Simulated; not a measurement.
# Tb2Ru6B4, PBE: a self-consistent calculation at fixed positions

Program: an electronic-structure code (development build), plane waves with its own PAW datasets. The cell matches entry 1510821 of the Crystallography Open Database, at 0.999 times its volume per atom.

## Input

Lengths are in Å, energies in eV and positions fractional. Keys for the starting density, mixing and convergence are left out.

```yaml
crystal:
  lattice:
    - [2.74615142, 4.75647419, 0.0]
    - [-2.74615142, 4.75647419, 3.00852257]
    - [5.49230283, 0.0, 3.00852257]
  atoms:
    - { symbol: Tb, position: [0.0, 0.0, 0.0] }
    - { symbol: Tb, position: [0.5, 0.5, 0.5] }
    - { symbol: Ru, position: [0.0, 0.0, 0.5] }
    - { symbol: Ru, position: [0.5, 0.5, 0.0] }
    - { symbol: Ru, position: [0.25, 0.25, 0.25] }
    - { symbol: Ru, position: [0.75, 0.75, 0.75] }
    - { symbol: Ru, position: [0.0, 0.5, 0.0] }
    - { symbol: Ru, position: [0.5, 0.0, 0.5] }
    - { symbol: B, position: [0.0, 0.6667, 0.3333] }
    - { symbol: B, position: [0.5, 0.1667, 0.8333] }
    - { symbol: B, position: [0.49995, 0.83335, 0.16665] }
    - { symbol: B, position: [0.99995, 0.33335, 0.66665] }
kpoints:
  mp_grid: { grid: [5, 4, 4], shift: [0.5, 0.5, 0.5] }
magnetization:
  spin_polarized: true
scf:
  occupations: { method: fermi_dirac }
hamiltonian:
  pseudopotentials: { kind: paw }
  xc: pbe
basis:
  ecutwfc: 420
```

## Result

- Free energy: -55789.0178 eV per cell, -4649.0848 eV per atom (its zero depends on the PAW datasets)
- Energy extrapolated to zero smearing: -55788.7860 eV per cell
- Valence electrons: 146
- k-points at the start of the run: 40
- Spin: collinear
- Total spin moment of the cell: about 12.0 μB

Electrons near each atom are the smooth valence density's integral over a sphere (radii in Å: Tb 1.40, Ru 1.40, B 1.15). The spheres may overlap, only waves up to 11 Å⁻¹ are summed, and the values aren't ionic charges. The spin moments are the program's own, from other spheres that don't overlap.

| Atom | Electrons | Spin moment, μB |
|---|---|---|
| Tb 1 | 16.85 | 5.96 |
| Tb 2 | 16.85 | 5.96 |
| Ru 3 | 15.53 | 0.01 |
| Ru 4 | 15.53 | 0.01 |
| Ru 5 | 15.53 | 0.00 |
| Ru 6 | 15.53 | 0.00 |
| Ru 7 | 15.53 | 0.01 |
| Ru 8 | 15.53 | 0.01 |
| B 9 | 3.18 | -0.01 |
| B 10 | 3.18 | -0.01 |
| B 11 | 3.18 | -0.01 |
| B 12 | 3.18 | -0.01 |

Long-wave Fourier components of the smooth valence density, as its integral over the cell times exp(-iG·r), in electrons:

| h k l | d, Å | Re | Im |
|---|---|---|---|
| 1 1 0 | 4.756 | -0.08 | 0.00 |
| 1 0 1 | 4.756 | -0.08 | 0.00 |
| 0 1 -1 | 4.756 | -0.08 | 0.00 |
| 0 1 1 | 3.009 | -29.4 | 0.00 |
| 2 1 1 | 2.746 | 8.08 | 0.00 |
| 1 2 -1 | 2.746 | 8.07 | 0.00 |
| 1 -1 2 | 2.746 | 8.07 | 0.00 |
| 1 0 -1 | 2.543 | 34.1 | 0.00 |
| 1 2 1 | 2.543 | 34.1 | 0.00 |
| 1 -1 0 | 2.543 | 34.1 | 0.00 |
| 1 1 2 | 2.543 | 34.1 | 0.00 |
| 0 0 2 | 2.543 | 34.1 | 0.00 |
| 0 2 0 | 2.543 | 34.1 | 0.00 |
| 2 2 0 | 2.378 | 61.4 | 0.00 |

This state isn't known to be the ground state. An open f shell has many self-consistent states, and a run often ends in a higher one.
